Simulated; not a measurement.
# Tb4Sn2S10, r2SCAN: a self-consistent calculation at fixed positions

Program: an electronic-structure code (development build), plane waves with its own PAW datasets. The cell is a known structure type with other elements put in, at an estimated volume. It was generated, and needn't be a real material.

## Input

Lengths are in Å, energies in eV and positions fractional. Keys for the starting density, mixing and convergence are left out.

```yaml
crystal:
  lattice:
    - [7.80492068, 0.0, 0.0]
    - [0.0, 11.19359, 0.0]
    - [0.0, 0.0, 3.93884261]
  atoms:
    - { symbol: Tb, position: [0.4336, 0.16937, 0.5] }
    - { symbol: Tb, position: [0.5664, 0.83063, 0.5] }
    - { symbol: Tb, position: [0.9336, 0.33063, 0.5] }
    - { symbol: Tb, position: [0.0664, 0.66937, 0.5] }
    - { symbol: Sn, position: [0.0, 0.0, 0.0] }
    - { symbol: Sn, position: [0.5, 0.5, 0.0] }
    - { symbol: S, position: [0.81432, 0.07439, 0.5] }
    - { symbol: S, position: [0.18568, 0.92561, 0.5] }
    - { symbol: S, position: [0.31432, 0.42561, 0.5] }
    - { symbol: S, position: [0.68568, 0.57439, 0.5] }
    - { symbol: S, position: [0.15009, 0.2012, 0.0] }
    - { symbol: S, position: [0.84991, 0.7988, 0.0] }
    - { symbol: S, position: [0.65009, 0.2988, 0.0] }
    - { symbol: S, position: [0.34991, 0.7012, 0.0] }
    - { symbol: S, position: [0.5, 0.0, 0.0] }
    - { symbol: S, position: [0.0, 0.5, 0.0] }
kpoints:
  mp_grid: { grid: [3, 2, 5], shift: [0.0, 0.0, 0.0] }
magnetization:
  spin_polarized: false
scf:
  occupations: { method: fermi_dirac, width: 0.1261 }
  lower_state_search: standard
hamiltonian:
  pseudopotentials: { kind: paw }
  xc: r2scan
basis:
  ecutwfc: 500
```

## Result

- Free energy: -60966.4250 eV per cell, -3810.4016 eV per atom (its zero depends on the PAW datasets)
- Energy extrapolated to zero smearing: -60966.1868 eV per cell
- Valence electrons: 164
- k-points at the start of the run: 16 (the crystal's symmetry wasn't imposed)
- Spin: not polarised

Electrons near each atom are the smooth valence density's integral over a sphere (radii in Å: Tb 1.40, Sn 1.40, S 1.32). The spheres may overlap, only waves up to 11 Å⁻¹ are summed, and the values aren't ionic charges.

| Atom | Electrons |
|---|---|
| Tb 1 | 16.64 |
| Tb 2 | 16.64 |
| Tb 3 | 16.64 |
| Tb 4 | 16.64 |
| Sn 5 | 12.21 |
| Sn 6 | 12.21 |
| S 7 | 5.34 |
| S 8 | 5.34 |
| S 9 | 5.34 |
| S 10 | 5.34 |
| S 11 | 5.38 |
| S 12 | 5.38 |
| S 13 | 5.38 |
| S 14 | 5.38 |
| S 15 | 5.40 |
| S 16 | 5.40 |

Long-wave Fourier components of the smooth valence density, as the integral over the cell of the density times exp(-iG·r), in electrons:

| h k l | d, Å | Re | Im |
|---|---|---|---|
| 1 1 0 | 6.402 | -4.72 | 0.00 |
| 1 -1 0 | 6.402 | -4.72 | 0.00 |
| 0 2 0 | 5.597 | -5.22 | 0.00 |
| 1 2 0 | 4.548 | -15.6 | 0.00 |
| 1 -2 0 | 4.548 | 15.6 | 0.00 |
| 0 0 1 | 3.939 | -27.5 | -0.05 |
| 2 0 0 | 3.902 | 48.8 | 0.00 |
| 2 1 0 | 3.685 | 25.9 | 0.00 |
| 2 -1 0 | 3.685 | -25.9 | 0.00 |
| 1 3 0 | 3.366 | 51.8 | 0.00 |
| 1 -3 0 | 3.366 | 51.8 | 0.00 |
| 1 1 1 | 3.355 | 31.1 | 0.02 |
| 1 1 -1 | 3.355 | 31.1 | -0.02 |
| 1 -1 1 | 3.355 | 31.1 | 0.02 |

This state isn't known to be the ground state. Spin polarisation was switched off, and a magnetic state may lie much lower.
